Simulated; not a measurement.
# HgC4F6, PBE with spin-orbit coupling: a self-consistent calculation at fixed positions

Program: an electronic-structure code (development build), plane waves with its own PAW datasets. The cell is strained, with displaced atoms. It was generated, and needn't be a real material.

## Input

Lengths are in Å, energies in eV and positions fractional. Keys for the starting density, mixing and convergence are left out.

```yaml
crystal:
  lattice:
    - [4.95455, -0.021993, -0.035923]
    - [-1.715284, 5.477086, -0.014933]
    - [-2.144755, -2.351367, 5.698372]
  atoms:
    - { symbol: Hg, position: [0.027607, 0.014008, 0.997761] }
    - { symbol: C, position: [0.201821, 0.139051, 0.8009] }
    - { symbol: C, position: [0.771053, 0.848211, 0.184496] }
    - { symbol: F, position: [0.399446, 0.029257, 0.752483] }
    - { symbol: F, position: [0.596589, 0.002735, 0.255132] }
    - { symbol: C, position: [0.229613, 0.343465, 0.745266] }
    - { symbol: C, position: [0.845712, 0.682883, 0.273168] }
    - { symbol: F, position: [0.296291, 0.410715, 0.613492] }
    - { symbol: F, position: [0.644331, 0.578347, 0.363274] }
    - { symbol: F, position: [0.053366, 0.484305, 0.787447] }
    - { symbol: F, position: [0.980559, 0.533944, 0.221321] }
kpoints:
  mp_grid: { grid: [4, 4, 3], shift: [0.5, 0.0, 0.5] }
magnetization:
  noncollinear: true
  spin_orbit: true
scf:
  occupations: { method: fermi_dirac }
hamiltonian:
  pseudopotentials: { kind: paw_fr }
  xc: pbe
basis:
  ecutwfc: 420
```

## Result

- Free energy: -19697.5332 eV per cell, -1790.6848 eV per atom (its zero depends on the PAW datasets)
- Energy extrapolated to zero smearing: -19697.5332 eV per cell
- Valence electrons: 78
- k-points at the start of the run: 24
- Spin: spinor wavefunctions, with every site's spin moment under 0.01 μB

Electrons near each atom are the smooth valence density's integral over a sphere (radii in Å: Hg 1.40, C 1.06, F 0.96). The spheres may overlap, only waves up to 11 Å⁻¹ are summed, and the values aren't ionic charges.

| Atom | Electrons |
|---|---|
| Hg 1 | 18.81 |
| C 2 | 4.88 |
| C 3 | 4.34 |
| F 4 | 6.80 |
| F 5 | 6.68 |
| C 6 | 6.40 |
| C 7 | 5.48 |
| F 8 | 7.13 |
| F 9 | 6.81 |
| F 10 | 6.81 |
| F 11 | 6.89 |

Long-wave Fourier components of the smooth valence density, as its integral over the cell times exp(-iG·r), in electrons:

| h k l | d, Å | Re | Im |
|---|---|---|---|
| 0 0 1 | 5.671 | 12.5 | -0.32 |
| 0 1 0 | 5.040 | 6.69 | -1.99 |
| 0 1 -1 | 4.806 | 5.39 | -1.45 |
| 1 0 -1 | 4.471 | -6.09 | -3.02 |
| 1 -1 0 | 4.242 | 14.0 | -0.56 |
| 1 0 0 | 4.234 | 14.8 | -5.40 |
| 1 -1 -1 | 3.604 | 9.58 | -2.86 |
| 1 -1 1 | 3.222 | 3.56 | -1.20 |
| 0 1 1 | 3.200 | 32.6 | -0.09 |
| 1 1 -1 | 3.135 | 9.78 | -2.13 |
| 1 0 -2 | 3.065 | 15.5 | -0.84 |
| 0 1 -2 | 3.023 | 14.2 | -1.10 |
| 1 0 1 | 2.843 | 39.4 | -0.45 |
| 0 0 2 | 2.835 | -14.9 | 1.56 |

This state isn't known to be the ground state.
